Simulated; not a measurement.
# Fe2Rb2S4, r2SCAN with spin-orbit coupling: a self-consistent calculation at fixed positions

Program: an electronic-structure code (development build), plane waves with its own PAW datasets. The cell is strained, with displaced atoms. It was generated, and needn't be a real material.

## Input

Lengths are in Å, energies in eV and positions fractional. Keys for the starting density, mixing and convergence are left out.

```yaml
crystal:
  lattice:
    - [3.660349, 5.614906, 0.058601]
    - [3.780214, -5.689069, -0.054422]
    - [2.122495, -0.070135, -5.109913]
  atoms:
    - { symbol: Fe, position: [0.012991, 0.993396, 0.797383], spin: 4, spin_axis: [0.38356, -0.01267, -0.92343] }
    - { symbol: Fe, position: [0.999903, 0.037597, 0.203554], spin: -4, spin_axis: [0.38356, -0.01267, -0.92343] }
    - { symbol: Rb, position: [0.372209, 0.676769, 0.703212] }
    - { symbol: Rb, position: [0.658708, 0.367881, 0.207965] }
    - { symbol: S, position: [0.328679, 0.088669, 0.929763] }
    - { symbol: S, position: [0.913485, 0.690822, 0.511066] }
    - { symbol: S, position: [0.740606, 0.958864, 0.023774] }
    - { symbol: S, position: [0.058721, 0.300739, 0.465864] }
kpoints:
  mp_grid: { grid: [3, 3, 4], shift: [0.0, 0.0, 0.0] }
magnetization:
  noncollinear: true
  spin_orbit: true
scf:
  occupations: { method: cold, width: 0.0173 }
hamiltonian:
  pseudopotentials: { kind: paw_fr }
  xc: r2scan
basis:
  ecutwfc: 500
```

## Result

- Free energy: -19144.7299 eV per cell, -2393.0912 eV per atom (its zero depends on the PAW datasets)
- Energy extrapolated to zero smearing: -19144.7299 eV per cell
- Valence electrons: 74
- k-points at the start of the run: 36
- Spin: spinor wavefunctions
- Total spin moment of the cell: about (0.0, 0.0, 0.0) μB

Electrons near each atom are the smooth valence density's integral over a sphere (radii in Å: Fe 1.40, Rb 1.40, S 1.32). The spheres may overlap, only waves up to 11 Å⁻¹ are summed, and the values aren't ionic charges. The spin moments are the program's own, under a smooth weight round each atom that overlaps its neighbours', so an atom can show some of a neighbour's spin and they needn't add up to the total.

| Atom | Electrons | Spin moment (x, y, z), μB |
|---|---|---|
| Fe 1 | 16.07 | 1.15, -0.04, -2.76 |
| Fe 2 | 15.74 | -1.19, 0.04, 2.87 |
| Rb 3 | 7.45 | 0.00, 0.00, 0.00 |
| Rb 4 | 7.47 | 0.00, 0.00, 0.00 |
| S 5 | 5.37 | 0.00, 0.00, -0.01 |
| S 6 | 5.22 | -0.04, 0.00, 0.10 |
| S 7 | 5.86 | 0.06, 0.00, -0.15 |
| S 8 | 5.27 | 0.03, 0.00, -0.06 |

Long-wave Fourier components of the smooth valence density, as its integral over the cell times exp(-iG·r), in electrons:

| h k l | d, Å | Re | Im |
|---|---|---|---|
| 0 1 0 | 5.902 | 26.0 | -3.10 |
| 1 0 0 | 5.842 | 26.2 | 1.01 |
| 1 -1 0 | 5.650 | 26.3 | 1.27 |
| 0 0 1 | 5.110 | 7.37 | 0.55 |
| 0 1 1 | 4.739 | 4.72 | -1.73 |
| 1 0 1 | 4.639 | 10.5 | -0.04 |
| 1 -1 -1 | 3.828 | 9.95 | -2.02 |
| 1 -1 1 | 3.754 | 5.18 | -2.30 |
| 1 1 1 | 3.549 | 7.03 | 0.64 |
| 1 1 0 | 3.436 | 24.9 | -4.64 |
| 1 0 -1 | 3.357 | -9.12 | 3.62 |
| 0 1 -1 | 3.343 | 24.8 | -5.68 |
| 1 -2 0 | 3.319 | 28.3 | 5.22 |
| 2 -1 0 | 3.287 | 29.1 | 2.22 |

This state isn't known to be the ground state.
